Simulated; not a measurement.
# Hf2Se2Au2, PBEsol with spin-orbit coupling: a self-consistent calculation at fixed positions

Program: an electronic-structure code (development build), plane waves with its own PAW datasets. The cell is a known structure type with other elements put in, at an estimated volume. It was generated, and needn't be a real material.

## Input

Lengths are in Å, energies in eV and positions fractional. Keys for the starting density, mixing and convergence are left out.

```yaml
crystal:
  lattice:
    - [3.004528, 3.750664, 0.0]
    - [3.004528, -3.750664, 0.0]
    - [0.0, 0.0, -6.173536]
  atoms:
    - { symbol: Hf, position: [0.3655, 0.6345, 0.75] }
    - { symbol: Hf, position: [0.6345, 0.3655, 0.25] }
    - { symbol: Se, position: [0.7847, 0.2153, 0.75] }
    - { symbol: Se, position: [0.2153, 0.7847, 0.25] }
    - { symbol: Au, position: [0.0, 0.0, 0.0] }
    - { symbol: Au, position: [0.0, 0.0, 0.5] }
kpoints:
  mp_grid: { grid: [4, 4, 3], shift: [0.5, 0.5, 0.5] }
magnetization:
  noncollinear: true
  spin_orbit: true
scf:
  occupations: { method: fermi_dirac }
hamiltonian:
  pseudopotentials: { kind: paw_fr }
  xc: pbesol
total_charge: -2
basis:
  ecutwfc: 420
```

## Result

- Free energy: -68135.6493 eV per cell, -11355.9416 eV per atom (its zero depends on the PAW datasets)
- Energy extrapolated to zero smearing: -68135.5696 eV per cell
- Valence electrons: 124
- k-points at the start of the run: 12
- Spin: spinor wavefunctions, with every site's spin moment under 0.01 μB

Electrons near each atom are the smooth valence density's integral over a sphere (radii in Å: Hf 1.40, Se 1.40, Au 1.40). The spheres may overlap, only waves up to 11 Å⁻¹ are summed, and the values aren't ionic charges.

| Atom | Electrons |
|---|---|
| Hf 1 | 23.85 |
| Hf 2 | 23.85 |
| Se 3 | 15.72 |
| Se 4 | 15.72 |
| Au 5 | 18.38 |
| Au 6 | 18.38 |

Long-wave Fourier components of the smooth valence density, as its integral over the cell times exp(-iG·r), in electrons:

| h k l | d, Å | Re | Im |
|---|---|---|---|
| 0 1 0 | 4.690 | 7.89 | 0.00 |
| 1 0 0 | 4.690 | 7.89 | 0.00 |
| 1 -1 0 | 3.751 | 0.79 | 0.00 |
| 0 1 1 | 3.735 | -5.47 | 0.00 |
| 0 1 -1 | 3.735 | 5.47 | 0.00 |
| 1 0 1 | 3.735 | 5.47 | 0.00 |
| 1 0 -1 | 3.735 | -5.47 | 0.00 |
| 1 -1 1 | 3.205 | -45.1 | 0.00 |
| 1 -1 -1 | 3.205 | 45.1 | 0.00 |
| 0 0 2 | 3.087 | -33.2 | 0.00 |
| 1 1 0 | 3.005 | 79.8 | 0.00 |
| 0 1 2 | 2.578 | 36.2 | 0.00 |
| 0 1 -2 | 2.578 | 36.2 | 0.00 |
| 1 0 2 | 2.578 | 36.2 | 0.00 |

This state isn't known to be the ground state.
